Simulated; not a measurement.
# InAg2Tm, PBE: a self-consistent calculation at fixed positions

Program: an electronic-structure code (development build), plane waves with its own PAW datasets. The cell is strained, with displaced atoms. It was generated, and needn't be a real material.

## Input

Lengths are in Å, energies in eV and positions fractional. Keys for the starting density, mixing and convergence are left out.

```yaml
crystal:
  lattice:
    - [0.00288, 3.425802, 3.413824]
    - [3.399831, 0.025811, 3.390893]
    - [3.410089, 3.413129, 0.015553]
  atoms:
    - { symbol: In, position: [0.99904, 0.993663, 0.000736] }
    - { symbol: Ag, position: [0.211102, 0.272593, 0.236885] }
    - { symbol: Ag, position: [0.764094, 0.711843, 0.78706] }
    - { symbol: Tm, position: [0.473572, 0.495088, 0.534584] }
kpoints:
  mp_grid: { grid: [5, 5, 5], shift: [0.5, 0.5, 0.0] }
magnetization:
  spin_polarized: true
scf:
  occupations: { method: methfessel_paxton, width: 0.2113 }
hamiltonian:
  pseudopotentials: { kind: paw }
  xc: pbe
basis:
  ecutwfc: 420
```

## Result

- Free energy: -33691.3858 eV per cell, -8422.8464 eV per atom (its zero depends on the PAW datasets)
- Energy extrapolated to zero smearing: -33691.3677 eV per cell
- Valence electrons: 74
- k-points at the start of the run: 63
- Spin: collinear
- Total spin moment of the cell: about 1.4 μB

Electrons near each atom are the smooth valence density's integral over a sphere (radii in Å: In 1.40, Ag 1.40, Tm 1.40). The spheres may overlap, only waves up to 11 Å⁻¹ are summed, and the values aren't ionic charges. The spin moments are the program's own, from other spheres that don't overlap.

| Atom | Electrons | Spin moment, μB |
|---|---|---|
| In 1 | 11.56 | 0.00 |
| Ag 2 | 18.20 | 0.00 |
| Ag 3 | 18.19 | 0.00 |
| Tm 4 | 20.99 | 1.39 |

Long-wave Fourier components of the smooth valence density, as its integral over the cell times exp(-iG·r), in electrons:

| h k l | d, Å | Re | Im |
|---|---|---|---|
| 1 1 1 | 3.945 | -12.7 | 0.55 |
| 1 0 0 | 3.940 | -3.57 | -2.54 |
| 0 0 1 | 3.921 | -3.65 | 3.49 |
| 0 1 0 | 3.905 | -14.3 | -0.46 |
| 1 0 1 | 3.406 | -0.82 | -0.93 |
| 0 1 1 | 3.404 | -2.51 | -2.12 |
| 1 1 0 | 3.394 | -2.33 | 0.21 |
| 2 1 1 | 2.418 | 39.3 | 4.84 |
| 1 1 2 | 2.412 | 39.2 | -3.45 |
| 1 0 -1 | 2.406 | 39.1 | 8.30 |
| 1 -1 0 | 2.403 | 38.9 | 2.19 |
| 1 2 1 | 2.401 | 40.1 | 2.70 |
| 0 1 -1 | 2.391 | 38.3 | 5.99 |
| 2 1 2 | 2.062 | 0.64 | 1.49 |

This state isn't known to be the ground state. An open f shell has many self-consistent states, and a run often ends in a higher one.
